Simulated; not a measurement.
# Br2O4Al2Cl, PBE: a self-consistent calculation at fixed positions

Program: an electronic-structure code (development build), plane waves with its own PAW datasets. The cell is a crystal's, with a point defect. It was generated, and needn't be a real material.

## Input

Lengths are in Å, energies in eV and positions fractional. Keys for the starting density, mixing and convergence are left out.

```yaml
crystal:
  lattice:
    - [3.307659, -0.039905, -0.036301]
    - [-1.688388, 2.941269, 0.038027]
    - [-0.153163, 0.09684, 14.310546]
  atoms:
    - { symbol: Br, position: [0.318265, 0.714212, 0.246899] }
    - { symbol: Br, position: [0.702796, 0.33665, 0.750585] }
    - { symbol: O, position: [0.416858, 0.669896, 0.090499] }
    - { symbol: O, position: [0.725377, 0.337675, 0.560328] }
    - { symbol: O, position: [0.345702, 0.684275, 0.41664] }
    - { symbol: O, position: [0.701447, 0.366357, 0.921536] }
    - { symbol: Al, position: [0.932133, 0.953412, 0.005335] }
    - { symbol: Al, position: [0.972179, 0.012179, 0.502324] }
    - { symbol: Cl, position: [0.389052, 0.151773, 0.347391] }
kpoints:
  mp_grid: { grid: [6, 6, 2], shift: [0.5, 0.0, 0.0] }
magnetization:
  spin_polarized: false
scf:
  occupations: { method: fermi_dirac }
  lower_state_search: "off"
hamiltonian:
  pseudopotentials: { kind: paw }
  xc: pbe
basis:
  ecutwfc: 420
```

## Result

- Free energy: -9984.3365 eV per cell, -1109.3707 eV per atom (its zero depends on the PAW datasets)
- Energy extrapolated to zero smearing: -9984.2626 eV per cell
- Valence electrons: 51
- k-points at the start of the run: 36
- Spin: not polarised

Electrons near each atom are the smooth valence density's integral over a sphere (radii in Å: Br 1.40, O 0.95, Al 1.40, Cl 1.28). The spheres may overlap, only waves up to 11 Å⁻¹ are summed, and the values aren't ionic charges.

| Atom | Electrons |
|---|---|
| Br 1 | 6.46 |
| Br 2 | 5.73 |
| O 3 | 5.55 |
| O 4 | 5.60 |
| O 5 | 5.71 |
| O 6 | 5.45 |
| Al 7 | 1.96 |
| Al 8 | 2.23 |
| Cl 9 | 6.81 |

Long-wave Fourier components of the smooth valence density, as its integral over the cell times exp(-iG·r), in electrons:

| h k l | d, Å | Re | Im |
|---|---|---|---|
| 0 0 1 | 14.307 | -4.10 | -6.68 |
| 0 0 2 | 7.154 | 2.87 | 5.86 |
| 0 0 3 | 4.769 | 2.12 | -1.97 |
| 0 0 4 | 3.577 | -1.60 | -2.53 |
| 0 1 0 | 2.921 | -8.53 | -1.37 |
| 1 -1 0 | 2.907 | -10.9 | -1.90 |
| 0 1 1 | 2.869 | 7.60 | -0.35 |
| 1 -1 -1 | 2.863 | -4.81 | 2.60 |
| 0 0 5 | 2.861 | -2.61 | 6.52 |
| 0 1 -1 | 2.854 | -11.0 | 4.55 |
| 1 0 0 | 2.849 | -11.7 | 1.07 |
| 1 -1 1 | 2.835 | 10.4 | 0.66 |
| 1 0 -1 | 2.800 | 11.9 | -2.51 |
| 1 0 1 | 2.787 | -12.5 | 6.44 |

This state isn't known to be the ground state.
